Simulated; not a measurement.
# O2, PBE: a self-consistent calculation at fixed positions

Program: an electronic-structure code (development build), plane waves with its own PAW datasets. The system is an isolated atom, molecule or cluster in a periodic box.

## Input

Lengths are in Å, energies in eV and positions fractional. Keys for the starting density, mixing and convergence are left out.

```yaml
crystal:
  lattice:
    - [11.116201, 0.0, 0.0]
    - [0.0, 9.272976, 0.0]
    - [0.0, 0.0, 11.635815]
  atoms:
    - { symbol: O, position: [0.416224, 0.907433, 0.777081] }
    - { symbol: O, position: [0.338548, 0.827367, 0.850583] }
kpoints:
  mp_grid: { grid: [1, 1, 1], shift: [0.0, 0.0, 0.0] }
magnetization:
  spin_polarized: false
scf:
  occupations: { method: fermi_dirac }
  lower_state_search: "off"
hamiltonian:
  pseudopotentials: { kind: paw }
  xc: pbe
basis:
  ecutwfc: 420
```

## Result

- Free energy: -1128.1388 eV per cell, -564.0694 eV per atom (its zero depends on the PAW datasets)
- Energy extrapolated to zero smearing: -1128.0001 eV per cell
- Valence electrons: 12
- k-points at the start of the run: 1
- Spin: not polarised

Electrons near each atom are the smooth valence density's integral over a sphere (radii in Å: O 0.95). The spheres may overlap, only waves up to 11 Å⁻¹ are summed, and the values aren't ionic charges.

| Atom | Electrons |
|---|---|
| O 1 | 5.37 |
| O 2 | 5.37 |

Long-wave Fourier components of the smooth valence density, as its integral over the cell times exp(-iG·r), in electrons:

| h k l | d, Å | Re | Im |
|---|---|---|---|
| 0 0 1 | 11.636 | 4.45 | 10.5 |
| 1 0 0 | 11.116 | -8.12 | -7.88 |
| 0 1 0 | 9.273 | 7.50 | 8.26 |
| 1 0 1 | 8.038 | 4.10 | -10.6 |
| 1 0 -1 | 8.038 | -9.32 | 3.93 |
| 0 1 1 | 7.252 | -4.70 | 10.2 |
| 0 1 -1 | 7.252 | 9.39 | -3.29 |
| 1 1 0 | 7.121 | 0.32 | -9.86 |
| 1 -1 0 | 7.121 | -11.2 | 0.70 |
| 1 1 1 | 6.074 | 9.83 | -3.80 |
| 1 1 -1 | 6.074 | -7.41 | -3.43 |
| 1 -1 1 | 6.074 | -4.75 | -9.49 |
| 1 -1 -1 | 6.074 | -3.53 | 10.0 |
| 0 0 2 | 5.818 | -6.75 | 6.98 |

This state isn't known to be the ground state.
